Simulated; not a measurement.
# O2Se4, PBE0: a self-consistent calculation at fixed positions

Program: an electronic-structure code (development build), plane waves with its own PAW datasets. The cell is a known structure type with other elements put in, at an estimated volume. It was generated, and needn't be a real material.

## Input

Lengths are in Å, energies in eV and positions fractional. Keys for the starting density, mixing and convergence are left out.

```yaml
crystal:
  lattice:
    - [3.0578, 2.742103, 0.0]
    - [3.0578, -2.742103, 0.0]
    - [0.0, 0.0, -8.461663]
  atoms:
    - { symbol: O, position: [0.0, 0.0, 0.0] }
    - { symbol: O, position: [0.5, 0.5, 0.5] }
    - { symbol: Se, position: [0.2237, 0.7763, 0.8732] }
    - { symbol: Se, position: [0.2763, 0.7237, 0.3732] }
    - { symbol: Se, position: [0.7763, 0.2237, 0.1268] }
    - { symbol: Se, position: [0.7237, 0.2763, 0.6268] }
kpoints:
  mp_grid: { grid: [3, 3, 1], shift: [0, 0, 0] }
magnetization:
  spin_polarized: false
scf:
  occupations: { method: fermi_dirac }
hamiltonian:
  pseudopotentials: { kind: paw }
  xc: pbe0
basis:
  ecutwfc: 420
```

## Result

The hybrid ran on the mesh above. Its free energy and density were then corrected to a 5×5×2 mesh, by adding the change that a PBE run showed between the two meshes.

- Free energy: -23006.0540 eV per cell, -3834.3423 eV per atom (its zero depends on the PAW datasets)
- Valence electrons: 76
- k-points at the start of the run: 4
- Spin: not polarised

Electrons near each atom are the smooth valence density's integral over a sphere (radii in Å: O 0.95, Se 1.40). The spheres may overlap, only waves up to 11 Å⁻¹ are summed, and the values aren't ionic charges.

| Atom | Electrons |
|---|---|
| O 1 | 6.04 |
| O 2 | 6.04 |
| Se 3 | 15.58 |
| Se 4 | 15.58 |
| Se 5 | 15.58 |
| Se 6 | 15.58 |

Long-wave Fourier components of the smooth valence density, as its integral over the cell times exp(-iG·r), in electrons:

| h k l | d, Å | Re | Im |
|---|---|---|---|
| 0 0 2 | 4.231 | 8.98 | 0.00 |
| 0 1 1 | 3.677 | 15.0 | 0.00 |
| 0 1 -1 | 3.677 | 15.0 | 0.00 |
| 1 0 1 | 3.677 | 15.0 | 0.00 |
| 1 0 -1 | 3.677 | 15.0 | 0.00 |
| 1 1 0 | 3.058 | 52.1 | 0.00 |
| 0 1 2 | 2.938 | -41.9 | 0.00 |
| 0 1 -2 | 2.938 | 41.9 | 0.00 |
| 1 0 2 | 2.938 | 41.9 | 0.00 |
| 1 0 -2 | 2.938 | -41.9 | 0.00 |
| 1 -1 0 | 2.742 | -30.1 | 0.00 |
| 1 -1 1 | 2.609 | 9.46 | 0.00 |
| 1 -1 -1 | 2.609 | -9.46 | 0.00 |
| 1 1 2 | 2.478 | 6.83 | 0.00 |

This state isn't known to be the ground state.
